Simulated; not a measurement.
# SnSe3Cu2Zn, PBE: a self-consistent calculation at fixed positions

Program: an electronic-structure code (development build), plane waves with its own PAW datasets. The cell is a crystal's, with a point defect. It was generated, and needn't be a real material.

## Input

Lengths are in Å, energies in eV and positions fractional. Keys for the starting density, mixing and convergence are left out.

```yaml
crystal:
  lattice:
    - [0.20046, 5.805616, -0.048483]
    - [5.652255, 0.20046, 0.076257]
    - [2.850359, 3.051357, -5.898364]
  atoms:
    - { symbol: Sn, position: [0.549946, 0.557646, 0.980396] }
    - { symbol: Se, position: [0.611564, 0.610249, 0.264033] }
    - { symbol: Se, position: [0.318651, 0.901995, 0.759448] }
    - { symbol: Se, position: [0.112045, 0.095558, 0.318476] }
    - { symbol: Cu, position: [0.740534, 0.210399, 0.524706] }
    - { symbol: Cu, position: [0.243386, 0.707843, 0.515125] }
    - { symbol: Zn, position: [0.9597, 0.049617, 0.023605] }
kpoints:
  mp_grid: { grid: [4, 4, 3], shift: [0.5, 0.5, 0.0] }
magnetization:
  spin_polarized: false
scf:
  occupations: { method: fermi_dirac }
  lower_state_search: "off"
hamiltonian:
  pseudopotentials: { kind: paw }
  xc: pbe
basis:
  ecutwfc: 420
```

## Result

- Free energy: -39000.5681 eV per cell, -5571.5097 eV per atom (its zero depends on the PAW datasets)
- Energy extrapolated to zero smearing: -39000.5523 eV per cell
- Valence electrons: 112
- k-points at the start of the run: 24
- Spin: not polarised

Electrons near each atom are the smooth valence density's integral over a sphere (radii in Å: Sn 1.40, Se 1.40, Cu 1.40, Zn 1.40). The spheres may overlap, only waves up to 11 Å⁻¹ are summed, and the values aren't ionic charges.

| Atom | Electrons |
|---|---|
| Sn 1 | 12.22 |
| Se 2 | 15.22 |
| Se 3 | 15.03 |
| Se 4 | 15.03 |
| Cu 5 | 18.42 |
| Cu 6 | 18.42 |
| Zn 7 | 10.92 |

Long-wave Fourier components of the smooth valence density, as its integral over the cell times exp(-iG·r), in electrons:

| h k l | d, Å | Re | Im |
|---|---|---|---|
| 0 0 1 | 5.910 | -19.0 | -8.79 |
| 1 0 1 | 5.240 | 8.02 | 0.60 |
| 1 0 0 | 5.166 | -6.75 | -6.58 |
| 0 1 0 | 5.145 | 11.2 | 9.72 |
| 0 1 1 | 5.037 | -9.72 | 12.6 |
| 1 1 1 | 4.191 | -26.8 | -10.7 |
| 1 -1 0 | 3.907 | 0.53 | 4.37 |
| 1 1 0 | 3.431 | 52.6 | -31.4 |
| 1 1 2 | 3.407 | 52.8 | 28.3 |
| 1 -1 1 | 3.307 | 43.6 | -36.7 |
| 1 0 2 | 3.286 | 15.0 | 12.3 |
| 0 1 -1 | 3.272 | 2.85 | -4.70 |
| 1 0 -1 | 3.231 | -12.7 | 13.1 |
| 1 -1 -1 | 3.214 | 34.1 | 33.9 |

This state isn't known to be the ground state.
